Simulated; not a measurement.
# Ca2Au2Ge2H2, PBE: a self-consistent calculation at fixed positions

Program: an electronic-structure code (development build), plane waves with its own PAW datasets. The cell is a known structure type with other elements put in, at an estimated volume. It was generated, and needn't be a real material.

## Input

Lengths are in Å, energies in eV and positions fractional. Keys for the starting density, mixing and convergence are left out.

```yaml
crystal:
  lattice:
    - [4.140035, 0.0, 0.0]
    - [0.0, 4.140035, 0.0]
    - [0.0, 0.0, 8.029246]
  atoms:
    - { symbol: Ca, position: [0.25, 0.25, 0.1507] }
    - { symbol: Ca, position: [0.75, 0.75, 0.8493] }
    - { symbol: Au, position: [0.75, 0.25, 0.5] }
    - { symbol: Au, position: [0.25, 0.75, 0.5] }
    - { symbol: Ge, position: [0.25, 0.25, 0.6605] }
    - { symbol: Ge, position: [0.75, 0.75, 0.3395] }
    - { symbol: H, position: [0.75, 0.25, 0.0] }
    - { symbol: H, position: [0.25, 0.75, 0.0] }
kpoints:
  mp_grid: { grid: [4, 4, 3], shift: [0.5, 0.5, 0.0] }
magnetization:
  spin_polarized: false
scf:
  occupations: { method: cold, width: 0.0608 }
  lower_state_search: "off"
hamiltonian:
  pseudopotentials: { kind: paw }
  xc: pbe
basis:
  ecutwfc: 420
```

## Result

- Free energy: -38556.4167 eV per cell, -4819.5521 eV per atom (its zero depends on the PAW datasets)
- Energy extrapolated to zero smearing: -38556.4155 eV per cell
- Valence electrons: 88
- k-points at the start of the run: 6
- Spin: not polarised

Electrons near each atom are the smooth valence density's integral over a sphere (radii in Å: Ca 1.40, Au 1.40, Ge 1.40, H 0.66). The spheres may overlap, only waves up to 11 Å⁻¹ are summed, and the values aren't ionic charges.

| Atom | Electrons |
|---|---|
| Ca 1 | 8.38 |
| Ca 2 | 8.38 |
| Au 3 | 18.26 |
| Au 4 | 18.26 |
| Ge 5 | 13.35 |
| Ge 6 | 13.35 |
| H 7 | 0.64 |
| H 8 | 0.64 |

Long-wave Fourier components of the smooth valence density, as its integral over the cell times exp(-iG·r), in electrons:

| h k l | d, Å | Re | Im |
|---|---|---|---|
| 0 0 1 | 8.029 | -36.8 | 0.00 |
| 0 0 2 | 4.015 | 16.3 | 0.00 |
| 0 1 1 | 3.680 | 7.63 | 0.00 |
| 0 1 -1 | 3.680 | -7.63 | 0.00 |
| 1 0 1 | 3.680 | 7.63 | 0.00 |
| 1 0 -1 | 3.680 | -7.63 | 0.00 |
| 1 1 0 | 2.927 | -5.59 | 0.00 |
| 1 -1 0 | 2.927 | 5.59 | 0.00 |
| 0 1 2 | 2.882 | -27.2 | 0.00 |
| 0 1 -2 | 2.882 | 27.2 | 0.00 |
| 1 0 2 | 2.882 | -27.2 | 0.00 |
| 1 0 -2 | 2.882 | 27.2 | 0.00 |
| 1 1 1 | 2.750 | -16.4 | 0.00 |
| 1 1 -1 | 2.750 | -16.4 | 0.00 |

This state isn't known to be the ground state.
